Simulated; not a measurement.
# SbFe2Na3O6, a composed functional: a self-consistent calculation at fixed positions

Program: an electronic-structure code (development build), plane waves with its own PAW datasets. The cell is strained, with displaced atoms. It was generated, and needn't be a real material.

## Input

Lengths are in Å, energies in eV and positions fractional. Keys for the starting density, mixing and convergence are left out.

```yaml
crystal:
  lattice:
    - [2.739589, 4.728786, 0.002597]
    - [2.761746, -4.74159, -0.00817]
    - [1.845001, -0.010557, -5.545325]
  atoms:
    - { symbol: Sb, position: [0.991569, 0.00789, 0.005423] }
    - { symbol: Fe, position: [0.648441, 0.322719, 0.007421] }
    - { symbol: Fe, position: [0.327444, 0.663814, 0.005308] }
    - { symbol: Na, position: [0.510488, 0.513057, 0.502628] }
    - { symbol: Na, position: [0.835415, 0.15706, 0.508302] }
    - { symbol: Na, position: [0.17116, 0.836111, 0.494477] }
    - { symbol: O, position: [0.615731, 0.91496, 0.219061] }
    - { symbol: O, position: [0.070393, 0.377469, 0.790697] }
    - { symbol: O, position: [0.372132, 0.054454, 0.802458] }
    - { symbol: O, position: [0.934865, 0.620665, 0.207645] }
    - { symbol: O, position: [0.735949, 0.7329, 0.797363] }
    - { symbol: O, position: [0.254708, 0.246418, 0.197981] }
kpoints:
  mp_grid: { grid: [4, 4, 3], shift: [0.5, 0.0, 0.0] }
magnetization:
  spin_polarized: false
scf:
  occupations: { method: fermi_dirac }
  lower_state_search: "off"
hamiltonian:
  pseudopotentials: { kind: paw }
  xc: { exchange: { slater: 0.39, b88: 0.61 }, correlation: pbesol }
basis:
  ecutwfc: 420
```

## Result

- Free energy: -23136.5547 eV per cell, -1928.0462 eV per atom (its zero depends on the PAW datasets)
- Energy extrapolated to zero smearing: -23136.4500 eV per cell
- Valence electrons: 110
- k-points at the start of the run: 24
- Spin: not polarised

Electrons near each atom are the smooth valence density's integral over a sphere (radii in Å: Sb 1.40, Fe 1.40, Na 1.40, O 0.95). The spheres may overlap, only waves up to 11 Å⁻¹ are summed, and the values aren't ionic charges.

| Atom | Electrons |
|---|---|
| Sb 1 | 13.64 |
| Fe 2 | 15.47 |
| Fe 3 | 15.49 |
| Na 4 | 8.45 |
| Na 5 | 8.40 |
| Na 6 | 8.40 |
| O 7 | 5.64 |
| O 8 | 5.63 |
| O 9 | 5.60 |
| O 10 | 5.59 |
| O 11 | 5.58 |
| O 12 | 5.64 |

Long-wave Fourier components of the smooth valence density, as its integral over the cell times exp(-iG·r), in electrons:

| h k l | d, Å | Re | Im |
|---|---|---|---|
| 0 0 1 | 5.543 | 26.0 | -1.40 |
| 1 -1 0 | 4.735 | 1.44 | 1.07 |
| 0 1 0 | 4.577 | 0.32 | 0.58 |
| 1 0 0 | 4.563 | -1.80 | -0.60 |
| 0 1 1 | 4.142 | -0.23 | -2.30 |
| 1 0 1 | 4.125 | -2.00 | -1.35 |
| 1 -1 -1 | 3.604 | -0.71 | -0.50 |
| 1 -1 1 | 3.596 | -2.36 | -0.44 |
| 0 1 -1 | 3.127 | -3.76 | -1.57 |
| 1 0 -1 | 3.125 | -3.65 | -1.60 |
| 0 0 2 | 2.772 | 27.5 | -2.01 |
| 0 1 2 | 2.732 | -4.24 | 0.11 |
| 1 0 2 | 2.726 | -3.52 | -0.73 |
| 1 1 1 | 2.715 | 9.84 | 2.45 |

This state isn't known to be the ground state.
